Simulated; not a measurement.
# Co2ClBr3, PBE0: a self-consistent calculation at fixed positions

Program: an electronic-structure code (development build), plane waves with its own PAW datasets. The cell is a crystal's, with a point defect. It was generated, and needn't be a real material.

## Input

Lengths are in Å, energies in eV and positions fractional. Keys for the starting density, mixing and convergence are left out.

```yaml
crystal:
  lattice:
    - [5.629919, 3.278864, 0.109307]
    - [-1.840121, 3.215611, -0.027743]
    - [2.008293, 3.259695, 6.216212]
  atoms:
    - { symbol: Co, position: [0.989458, 0.987836, 0.99945], spin: 3.0 }
    - { symbol: Co, position: [0.502913, 0.457791, 0.005762], spin: 3.0 }
    - { symbol: Cl, position: [0.01674, 0.348182, 0.271299] }
    - { symbol: Br, position: [0.555847, 0.844443, 0.234746] }
    - { symbol: Br, position: [0.479772, 0.145918, 0.732222] }
    - { symbol: Br, position: [0.961649, 0.635923, 0.753148] }
kpoints:
  mp_grid: { grid: [2, 3, 2], shift: [0, 0, 0] }
magnetization:
  spin_polarized: true
scf:
  occupations: { method: fermi_dirac, width: 0.0296 }
hamiltonian:
  pseudopotentials: { kind: paw }
  xc: pbe0
basis:
  ecutwfc: 420
```

## Result

The hybrid ran on the mesh above. Its free energy and density were then corrected to a 3×5×3 mesh, by adding the change that a PBE run showed between the two meshes.

- Free energy: -19689.1094 eV per cell, -3281.5182 eV per atom (its zero depends on the PAW datasets)
- Valence electrons: 62
- k-points at the start of the run: 8
- Spin: collinear
- Total spin moment of the cell: about 6.0 μB

Electrons near each atom are the smooth valence density's integral over a sphere (radii in Å: Co 1.39, Cl 1.28, Br 1.40). The spheres may overlap, only waves up to 11 Å⁻¹ are summed, and the values aren't ionic charges. The spin moments are the program's own, from other spheres that don't overlap.

| Atom | Electrons | Spin moment, μB |
|---|---|---|
| Co 1 | 15.83 | 2.69 |
| Co 2 | 15.82 | 2.71 |
| Cl 3 | 6.16 | 0.09 |
| Br 4 | 6.17 | 0.10 |
| Br 5 | 6.07 | 0.09 |
| Br 6 | 6.14 | 0.11 |

Long-wave Fourier components of the smooth valence density, as its integral over the cell times exp(-iG·r), in electrons:

| h k l | d, Å | Re | Im |
|---|---|---|---|
| 0 0 1 | 6.172 | 30.1 | -0.73 |
| 1 0 1 | 5.842 | 0.07 | 1.53 |
| 1 0 0 | 5.681 | 0.53 | 3.19 |
| 0 1 0 | 3.563 | -0.16 | -3.07 |
| 0 1 1 | 3.534 | 0.25 | -0.61 |
| 1 0 2 | 3.533 | -0.48 | 3.78 |
| 1 0 -1 | 3.427 | -0.85 | 1.79 |
| 2 0 1 | 3.256 | 19.7 | 0.43 |
| 1 1 1 | 3.231 | 16.5 | 4.77 |
| 1 -1 0 | 3.209 | 19.3 | -2.87 |
| 0 0 2 | 3.086 | 12.7 | -0.92 |
| 2 0 2 | 2.921 | 14.0 | 0.88 |
| 1 -1 1 | 2.882 | 33.9 | -4.11 |
| 1 1 2 | 2.867 | 32.6 | 4.64 |

This state isn't known to be the ground state.
